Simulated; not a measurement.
# Rb2H6B6, PBE: a self-consistent calculation at fixed positions

Program: an electronic-structure code (development build), plane waves with its own PAW datasets. The cell is a known structure type with other elements put in, then strained and with its atoms displaced. It was generated, and needn't be a real material.

## Input

Lengths are in Å, energies in eV and positions fractional. Keys for the starting density, mixing and convergence are left out.

```yaml
crystal:
  lattice:
    - [-0.104603, 4.658711, 4.769512]
    - [4.715704, 0.031315, 4.633594]
    - [4.66304, 4.470129, 0.083979]
  atoms:
    - { symbol: Rb, position: [0.235366, 0.249194, 0.242686] }
    - { symbol: Rb, position: [0.744516, 0.75812, 0.741865] }
    - { symbol: H, position: [0.729149, 0.258516, 0.252093] }
    - { symbol: H, position: [0.253126, 0.749756, 0.243794] }
    - { symbol: H, position: [0.281773, 0.74365, 0.743476] }
    - { symbol: H, position: [0.766615, 0.222587, 0.760229] }
    - { symbol: H, position: [0.265459, 0.259865, 0.758013] }
    - { symbol: H, position: [0.774499, 0.767637, 0.228871] }
    - { symbol: B, position: [0.881624, 0.154524, 0.111834] }
    - { symbol: B, position: [0.129724, 0.883242, 0.12812] }
    - { symbol: B, position: [0.118893, 0.890001, 0.857076] }
    - { symbol: B, position: [0.901564, 0.111228, 0.85622] }
    - { symbol: B, position: [0.115145, 0.128783, 0.898176] }
    - { symbol: B, position: [0.880578, 0.896236, 0.092572] }
kpoints:
  mp_grid: { grid: [3, 4, 4], shift: [0.0, 0.5, 0.5] }
magnetization:
  spin_polarized: false
scf:
  occupations: { method: fermi_dirac }
  lower_state_search: "off"
hamiltonian:
  pseudopotentials: { kind: paw }
  xc: pbe
basis:
  ecutwfc: 420
```

## Result

- Free energy: -7566.1005 eV per cell, -540.4358 eV per atom (its zero depends on the PAW datasets)
- Energy extrapolated to zero smearing: -7566.1005 eV per cell
- Valence electrons: 42
- k-points at the start of the run: 24
- Spin: not polarised

Electrons near each atom are the smooth valence density's integral over a sphere (radii in Å: Rb 1.40, H 0.66, B 1.15). The spheres may overlap, only waves up to 11 Å⁻¹ are summed, and the values aren't ionic charges.

| Atom | Electrons |
|---|---|
| Rb 1 | 7.44 |
| Rb 2 | 7.44 |
| H 3 | 0.78 |
| H 4 | 0.87 |
| H 5 | 0.73 |
| H 6 | 0.89 |
| H 7 | 0.71 |
| H 8 | 0.87 |
| B 9 | 3.77 |
| B 10 | 3.93 |
| B 11 | 3.93 |
| B 12 | 4.47 |
| B 13 | 4.07 |
| B 14 | 4.17 |

Long-wave Fourier components of the smooth valence density, as its integral over the cell times exp(-iG·r), in electrons:

| h k l | d, Å | Re | Im |
|---|---|---|---|
| 1 0 0 | 5.534 | 11.2 | -0.32 |
| 1 1 1 | 5.372 | 8.83 | -0.41 |
| 0 1 0 | 5.319 | 11.0 | -0.67 |
| 0 0 1 | 5.237 | 10.6 | 0.61 |
| 0 1 1 | 4.739 | -1.90 | -0.19 |
| 1 1 0 | 4.655 | -1.26 | -1.16 |
| 1 0 1 | 4.543 | -1.66 | -0.80 |
| 1 0 -1 | 3.338 | 12.1 | -0.12 |
| 1 -1 0 | 3.336 | 11.7 | 1.32 |
| 2 1 1 | 3.331 | 10.9 | 1.77 |
| 1 2 1 | 3.305 | 10.7 | 1.33 |
| 1 1 2 | 3.226 | 9.83 | 1.02 |
| 0 1 -1 | 3.177 | 11.1 | -1.45 |
| 1 -1 -1 | 2.890 | 3.11 | -0.29 |

This state isn't known to be the ground state.
